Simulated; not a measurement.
# Ba3B3Na3, a composed functional: a self-consistent calculation at fixed positions

Program: an electronic-structure code (development build), plane waves with its own PAW datasets. The cell is a known structure type with other elements put in, then strained and with its atoms displaced. It was generated, and needn't be a real material.

## Input

Lengths are in Å, energies in eV and positions fractional. Keys for the starting density, mixing and convergence are left out.

```yaml
crystal:
  lattice:
    - [3.758984, 6.550924, -0.016399]
    - [-3.787352, 6.567303, -0.015211]
    - [-0.0007, -0.010748, 4.507118]
  atoms:
    - { symbol: Ba, position: [0.601235, 0.425876, 0.492638] }
    - { symbol: Ba, position: [0.399362, 0.026887, 0.535769] }
    - { symbol: Ba, position: [0.000925, 0.584987, 0.481667] }
    - { symbol: B, position: [0.306124, 0.386175, 0.954414] }
    - { symbol: B, position: [0.69813, 0.630932, 0.026685] }
    - { symbol: Na, position: [0.225157, 0.758934, 0.026622] }
    - { symbol: Na, position: [0.790003, 0.003461, 0.056353] }
    - { symbol: Na, position: [0.008161, 0.222032, 0.997091] }
    - { symbol: B, position: [0.997347, 0.000615, 0.501842] }
kpoints:
  mp_grid: { grid: [3, 3, 4], shift: [0.0, 0.5, 0.5] }
magnetization:
  spin_polarized: false
scf:
  occupations: { method: fermi_dirac }
  lower_state_search: "off"
hamiltonian:
  pseudopotentials: { kind: paw }
  xc: { exchange: pbe, correlation: lda }
basis:
  ecutwfc: 420
```

## Result

- Free energy: -23007.9154 eV per cell, -2556.4350 eV per atom (its zero depends on the PAW datasets)
- Energy extrapolated to zero smearing: -23007.7198 eV per cell
- Valence electrons: 66
- k-points at the start of the run: 18
- Spin: not polarised

Electrons near each atom are the smooth valence density's integral over a sphere (radii in Å: Ba 1.40, B 1.15, Na 1.40). The spheres may overlap, only waves up to 11 Å⁻¹ are summed, and the values aren't ionic charges.

| Atom | Electrons |
|---|---|
| Ba 1 | 7.45 |
| Ba 2 | 7.41 |
| Ba 3 | 7.47 |
| B 4 | 2.34 |
| B 5 | 2.32 |
| Na 6 | 8.42 |
| Na 7 | 8.40 |
| Na 8 | 8.42 |
| B 9 | 2.35 |

Long-wave Fourier components of the smooth valence density, as its integral over the cell times exp(-iG·r), in electrons:

| h k l | d, Å | Re | Im |
|---|---|---|---|
| 1 1 0 | 6.559 | 6.05 | 0.00 |
| 0 1 0 | 6.553 | 3.02 | -0.69 |
| 1 0 0 | 6.529 | 7.84 | -0.53 |
| 0 0 1 | 4.507 | 6.84 | -3.10 |
| 1 2 0 | 3.791 | -6.50 | 4.46 |
| 2 1 0 | 3.776 | -3.27 | -0.53 |
| 1 -1 0 | 3.773 | -3.67 | 2.51 |
| 1 1 -1 | 3.723 | 7.23 | 3.09 |
| 0 1 -1 | 3.717 | 5.25 | 1.54 |
| 1 0 -1 | 3.714 | 6.75 | 1.08 |
| 0 1 1 | 3.710 | 9.78 | -0.47 |
| 1 1 1 | 3.706 | 12.3 | -2.03 |
| 1 0 1 | 3.704 | 12.4 | -2.86 |
| 2 2 0 | 3.280 | 1.77 | 1.90 |

This state isn't known to be the ground state.
